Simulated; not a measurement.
# Sr2MnO4, PBE with spin-orbit coupling: a self-consistent calculation at fixed positions

Program: an electronic-structure code (development build), plane waves with its own PAW datasets. The cell matches entry 1008125 of the Crystallography Open Database, at 0.974 times its volume per atom.

## Input

Lengths are in Å, energies in eV and positions fractional. Keys for the starting density, mixing and convergence are left out.

```yaml
crystal:
  lattice:
    - [0.0, 3.754436, 0.0]
    - [3.754436, 0.0, 0.0]
    - [1.877218, 1.877218, -6.194274]
  atoms:
    - { symbol: Sr, position: [0.356, 0.356, 0.288] }
    - { symbol: Sr, position: [0.644, 0.644, 0.712] }
    - { symbol: Mn, position: [0.0, 0.0, 0.0], spin: 4.5, spin_axis: [-0.16703, 0.97119, -0.16997] }
    - { symbol: O, position: [0.5, 0.0, 0.0] }
    - { symbol: O, position: [0.0, 0.5, 0.0] }
    - { symbol: O, position: [0.157, 0.157, 0.686] }
    - { symbol: O, position: [0.843, 0.843, 0.314] }
kpoints:
  mp_grid: { grid: [5, 5, 3], shift: [0.0, 0.0, 0.5] }
magnetization:
  noncollinear: true
  spin_orbit: true
scf:
  occupations: { method: fermi_dirac, width: 0.0115 }
hamiltonian:
  pseudopotentials: { kind: paw_fr }
  xc: pbe
basis:
  ecutwfc: 420
```

## Result

- Free energy: -13265.5288 eV per cell, -1895.0755 eV per atom (its zero depends on the PAW datasets)
- Energy extrapolated to zero smearing: -13265.5282 eV per cell
- Valence electrons: 59
- k-points at the start of the run: 38
- Spin: spinor wavefunctions
- Total spin moment of the cell: about (-0.5, 2.9, -0.5) μB

Electrons near each atom are the smooth valence density's integral over a sphere (radii in Å: Sr 1.40, Mn 1.40, O 0.95). The spheres may overlap, only waves up to 11 Å⁻¹ are summed, and the values aren't ionic charges. The spin moments are the program's own, under a smooth weight round each atom that overlaps its neighbours', so an atom can show some of a neighbour's spin and they needn't add up to the total.

| Atom | Electrons | Spin moment (x, y, z), μB |
|---|---|---|
| Sr 1 | 8.17 | 0.00, 0.01, 0.00 |
| Sr 2 | 8.17 | 0.00, 0.01, 0.00 |
| Mn 3 | 15.93 | -0.41, 2.39, -0.42 |
| O 4 | 5.77 | -0.07, 0.39, -0.07 |
| O 5 | 5.77 | -0.07, 0.39, -0.07 |
| O 6 | 5.66 | -0.03, 0.15, -0.03 |
| O 7 | 5.66 | -0.03, 0.15, -0.03 |

Long-wave Fourier components of the smooth valence density, as its integral over the cell times exp(-iG·r), in electrons:

| h k l | d, Å | Re | Im |
|---|---|---|---|
| 0 0 1 | 6.194 | 16.5 | 0.00 |
| 0 1 0 | 3.593 | 9.72 | 0.00 |
| 0 1 1 | 3.593 | 9.72 | 0.00 |
| 1 0 0 | 3.593 | 9.72 | 0.00 |
| 1 0 1 | 3.593 | 9.72 | 0.00 |
| 0 0 2 | 3.097 | 4.42 | 0.00 |
| 0 1 2 | 2.778 | 8.93 | 0.00 |
| 0 1 -1 | 2.778 | 8.93 | 0.00 |
| 1 0 2 | 2.778 | 8.93 | 0.00 |
| 1 0 -1 | 2.778 | 8.93 | 0.00 |
| 1 1 1 | 2.655 | 17.4 | 0.00 |
| 1 -1 0 | 2.655 | 17.4 | 0.00 |
| 1 1 0 | 2.440 | -3.53 | 0.00 |
| 1 1 2 | 2.440 | -3.53 | 0.00 |

This state isn't known to be the ground state.
